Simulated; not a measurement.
# RuTi, r2SCANh: a self-consistent calculation at fixed positions

Program: an electronic-structure code (development build), plane waves with its own PAW datasets. The cell is a known structure type with other elements put in, at an estimated volume. It was generated, and needn't be a real material.

## Input

Lengths are in Å, energies in eV and positions fractional. Keys for the starting density, mixing and convergence are left out.

```yaml
crystal:
  lattice:
    - [3.162873, 0.0, 0.0]
    - [0.0, 3.162873, 0.0]
    - [0.0, 0.0, 3.162873]
  atoms:
    - { symbol: Ru, position: [0.0, 0.0, 0.0] }
    - { symbol: Ti, position: [0.5, 0.5, 0.5] }
kpoints:
  mp_grid: { grid: [4, 4, 4], shift: [0, 0, 0] }
magnetization:
  spin_polarized: false
scf:
  occupations: { method: fermi_dirac, width: 0.0114 }
hamiltonian:
  pseudopotentials: { kind: paw }
  xc: r2scanh
basis:
  ecutwfc: 500
```

## Result

The hybrid ran on the mesh above. Its free energy and density were then corrected to a 6×6×6 mesh, by adding the change that an r2SCAN run showed between the two meshes.

- Free energy: -8395.4182 eV per cell, -4197.7091 eV per atom (its zero depends on the PAW datasets)
- Valence electrons: 28
- k-points at the start of the run: 10
- Spin: not polarised

Electrons near each atom are the smooth valence density's integral over a sphere (radii in Å: Ru 1.40, Ti 1.40). The spheres may overlap, only waves up to 11 Å⁻¹ are summed, and the values aren't ionic charges.

| Atom | Electrons |
|---|---|
| Ru 1 | 15.16 |
| Ti 2 | 10.88 |

Long-wave Fourier components of the smooth valence density, as its integral over the cell times exp(-iG·r), in electrons:

| h k l | d, Å | Re | Im |
|---|---|---|---|
| 0 0 1 | 3.163 | 2.62 | 0.00 |
| 0 1 0 | 3.163 | 2.62 | 0.00 |
| 1 0 0 | 3.163 | 2.62 | 0.00 |
| 0 1 1 | 2.236 | 12.2 | 0.00 |
| 0 1 -1 | 2.236 | 12.2 | 0.00 |
| 1 0 1 | 2.236 | 12.2 | 0.00 |
| 1 0 -1 | 2.236 | 12.2 | 0.00 |
| 1 1 0 | 2.236 | 12.2 | 0.00 |
| 1 -1 0 | 2.236 | 12.2 | 0.00 |
| 1 1 1 | 1.826 | 0.63 | 0.00 |
| 1 1 -1 | 1.826 | 0.63 | 0.00 |
| 1 -1 1 | 1.826 | 0.63 | 0.00 |
| 1 -1 -1 | 1.826 | 0.63 | 0.00 |
| 0 0 2 | 1.581 | 6.78 | 0.00 |

This state isn't known to be the ground state.
